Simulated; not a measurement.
# Ca2CoLi, a composed functional +U: a self-consistent calculation at fixed positions

Program: an electronic-structure code (development build), plane waves with its own PAW datasets. The cell is a known structure type with other elements put in, at an estimated volume. It was generated, and needn't be a real material.

## Input

Lengths are in Å, energies in eV and positions fractional. Keys for the starting density, mixing and convergence are left out.

```yaml
crystal:
  lattice:
    - [1.772731, 3.070453, 0.0]
    - [-1.772731, 3.070453, 0.0]
    - [0.0, -2.046969, 5.899868]
  atoms:
    - { symbol: Ca, position: [0.2268, 0.2268, 0.6804] }
    - { symbol: Ca, position: [0.7732, 0.7732, 0.3196] }
    - { symbol: Co, position: [0.0, 0.0, 0.0] }
    - { symbol: Li, position: [0.5, 0.5, 0.5] }
kpoints:
  mp_grid: { grid: [6, 6, 3], shift: [0.0, 0.0, 0.5] }
magnetization:
  spin_polarized: false
scf:
  occupations: { method: gaussian, width: 0.1487 }
  lower_state_search: "off"
hamiltonian:
  pseudopotentials: { kind: paw }
  xc: { exchange: r2scan, correlation: pbe }
  hubbard:
    projectors: all-electron-ortho-atomic
    sites: [{ species: Co, l: d, u_eff: 5.13 }]
basis:
  ecutwfc: 500
```

## Result

- Free energy: -8968.0126 eV per cell, -2242.0031 eV per atom (its zero depends on the PAW datasets)
- Energy extrapolated to zero smearing: -8968.0024 eV per cell
- Valence electrons: 40
- k-points at the start of the run: 34
- Spin: not polarised

Electrons near each atom are the smooth valence density's integral over a sphere (radii in Å: Ca 1.40, Co 1.39, Li 1.40). The spheres may overlap, only waves up to 11 Å⁻¹ are summed, and the values aren't ionic charges.

| Atom | Electrons |
|---|---|
| Ca 1 | 8.90 |
| Ca 2 | 8.90 |
| Co 3 | 16.31 |
| Li 4 | 3.38 |

Eigenvalues of the Hubbard occupation matrices (for one spin):

- Co 3 3d: 0.31 0.92 0.93 0.97 0.97

Long-wave Fourier components of the smooth valence density, as its integral over the cell times exp(-iG·r), in electrons:

| h k l | d, Å | Re | Im |
|---|---|---|---|
| 0 0 1 | 5.900 | 6.17 | 0.00 |
| 0 1 0 | 3.025 | 12.7 | 0.00 |
| 1 0 0 | 3.025 | 12.7 | 0.00 |
| 1 1 -1 | 3.025 | 12.7 | 0.00 |
| 0 0 2 | 2.950 | 7.14 | 0.00 |
| 0 1 -1 | 2.901 | 3.66 | 0.00 |
| 1 1 0 | 2.901 | 3.65 | 0.00 |
| 1 0 -1 | 2.901 | 3.66 | 0.00 |
| 0 1 1 | 2.523 | 20.7 | 0.00 |
| 1 0 1 | 2.523 | 20.7 | 0.00 |
| 1 1 -2 | 2.523 | 20.7 | 0.00 |
| 0 1 -2 | 2.320 | 15.0 | 0.00 |
| 1 0 -2 | 2.320 | 15.0 | 0.00 |
| 1 1 1 | 2.320 | 15.0 | 0.00 |

This state isn't known to be the ground state.
